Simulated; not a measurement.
# Cd2Te2, PBE: a self-consistent calculation at fixed positions

Program: an electronic-structure code (development build), plane waves with its own PAW datasets. The cell is strained, with displaced atoms. It was generated, and needn't be a real material.

## Input

Lengths are in Å, energies in eV and positions fractional. Keys for the starting density, mixing and convergence are left out.

```yaml
crystal:
  lattice:
    - [-3.163767, 6.340248, 3.166417]
    - [3.169288, -0.004869, 3.181676]
    - [3.146513, 3.152544, 0.017906]
  atoms:
    - { symbol: Cd, position: [0.98044, 0.958962, 0.02419] }
    - { symbol: Cd, position: [0.516697, 0.494711, 0.983332] }
    - { symbol: Te, position: [0.123997, 0.486131, 0.177868] }
    - { symbol: Te, position: [0.641592, 0.913796, 0.185484] }
kpoints:
  mp_grid: { grid: [3, 5, 5], shift: [0.0, 0.0, 0.0] }
magnetization:
  spin_polarized: false
scf:
  occupations: { method: gaussian, width: 0.0803 }
  lower_state_search: "off"
hamiltonian:
  pseudopotentials: { kind: paw }
  xc: pbe
basis:
  ecutwfc: 420
```

## Result

- Free energy: -30468.5715 eV per cell, -7617.1429 eV per atom (its zero depends on the PAW datasets)
- Energy extrapolated to zero smearing: -30468.5715 eV per cell
- Valence electrons: 72
- k-points at the start of the run: 38
- Spin: not polarised

Electrons near each atom are the smooth valence density's integral over a sphere (radii in Å: Cd 1.40, Te 1.40). The spheres may overlap, only waves up to 11 Å⁻¹ are summed, and the values aren't ionic charges.

| Atom | Electrons |
|---|---|
| Cd 1 | 19.10 |
| Cd 2 | 18.80 |
| Te 3 | 14.37 |
| Te 4 | 14.34 |

Long-wave Fourier components of the smooth valence density, as its integral over the cell times exp(-iG·r), in electrons:

| h k l | d, Å | Re | Im |
|---|---|---|---|
| 1 0 0 | 7.307 | 1.19 | 5.20 |
| 0 1 0 | 3.827 | -2.12 | 8.27 |
| 0 1 1 | 3.812 | 3.40 | 2.60 |
| 1 0 1 | 3.801 | 1.62 | -1.15 |
| 1 -1 0 | 3.666 | 21.2 | 15.2 |
| 1 1 1 | 3.658 | 31.7 | 25.5 |
| 2 0 0 | 3.654 | 27.2 | -21.2 |
| 0 0 1 | 3.630 | 38.8 | -20.5 |
| 1 1 0 | 3.169 | 9.93 | 13.8 |
| 2 0 1 | 3.163 | 9.21 | -6.51 |
| 1 -1 -1 | 3.156 | 8.35 | -2.98 |
| 2 -1 0 | 2.911 | -5.22 | 5.46 |
| 2 1 1 | 2.910 | 0.19 | 4.15 |
| 1 0 -1 | 2.887 | -0.43 | 6.86 |

This state isn't known to be the ground state.
